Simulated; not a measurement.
# Si4Ir4Er4, a composed functional: a self-consistent calculation at fixed positions

Program: an electronic-structure code (development build), plane waves with its own PAW datasets. The cell matches entry 1526727 of the Crystallography Open Database, at 0.999 times its volume per atom.

## Input

Lengths are in Å, energies in eV and positions fractional. Keys for the starting density, mixing and convergence are left out.

```yaml
crystal:
  lattice:
    - [6.733076, 0.0, 0.0]
    - [0.0, 4.158335, 0.0]
    - [0.0, 0.0, 7.442494]
  atoms:
    - { symbol: Si, position: [0.255, 0.25, 0.3733] }
    - { symbol: Si, position: [0.245, 0.75, 0.8733] }
    - { symbol: Si, position: [0.755, 0.25, 0.1267] }
    - { symbol: Si, position: [0.745, 0.75, 0.6267] }
    - { symbol: Ir, position: [0.155, 0.25, 0.0709] }
    - { symbol: Ir, position: [0.345, 0.75, 0.5709] }
    - { symbol: Ir, position: [0.655, 0.25, 0.4291] }
    - { symbol: Ir, position: [0.845, 0.75, 0.9291] }
    - { symbol: Er, position: [0.0099, 0.25, 0.6884] }
    - { symbol: Er, position: [0.4901, 0.75, 0.1884] }
    - { symbol: Er, position: [0.5099, 0.25, 0.8116] }
    - { symbol: Er, position: [0.9901, 0.75, 0.3116] }
kpoints:
  mp_grid: { grid: [3, 4, 3], shift: [0.5, 0.5, 0.0] }
magnetization:
  spin_polarized: false
scf:
  occupations: { method: fermi_dirac }
  lower_state_search: standard
hamiltonian:
  pseudopotentials: { kind: paw }
  xc: { exchange: r2scan, correlation: pbe }
basis:
  ecutwfc: 500
```

## Result

- Free energy: -98731.4277 eV per cell, -8227.6190 eV per atom (its zero depends on the PAW datasets)
- Energy extrapolated to zero smearing: -98730.6932 eV per cell
- Valence electrons: 172
- k-points at the start of the run: 8
- Spin: not polarised

Electrons near each atom are the smooth valence density's integral over a sphere (radii in Å: Si 1.40, Ir 1.40, Er 1.40). The spheres may overlap, only waves up to 11 Å⁻¹ are summed, and the values aren't ionic charges.

| Atom | Electrons |
|---|---|
| Si 1 | 3.74 |
| Si 2 | 3.74 |
| Si 3 | 3.74 |
| Si 4 | 3.74 |
| Ir 5 | 16.10 |
| Ir 6 | 16.10 |
| Ir 7 | 16.10 |
| Ir 8 | 16.10 |
| Er 9 | 20.13 |
| Er 10 | 20.13 |
| Er 11 | 20.13 |
| Er 12 | 20.13 |

Long-wave Fourier components of the smooth valence density, as its integral over the cell times exp(-iG·r), in electrons:

| h k l | d, Å | Re | Im |
|---|---|---|---|
| 1 0 1 | 4.993 | 0.55 | 0.00 |
| 1 0 -1 | 4.993 | 0.55 | 0.00 |
| 0 0 2 | 3.721 | -17.2 | 0.00 |
| 0 1 1 | 3.630 | 34.8 | 0.00 |
| 0 1 -1 | 3.630 | -34.8 | 0.00 |
| 2 0 0 | 3.366 | 39.4 | 0.00 |
| 1 0 2 | 3.257 | -25.1 | 0.00 |
| 1 0 -2 | 3.257 | 25.1 | 0.00 |
| 1 1 1 | 3.195 | -26.7 | 0.00 |
| 1 1 -1 | 3.195 | -26.7 | 0.00 |
| 1 -1 1 | 3.195 | 26.7 | 0.00 |
| 1 -1 -1 | 3.195 | 26.7 | 0.00 |
| 2 0 1 | 3.067 | -9.52 | 0.00 |
| 2 0 -1 | 3.067 | 9.52 | 0.00 |

This state isn't known to be the ground state.
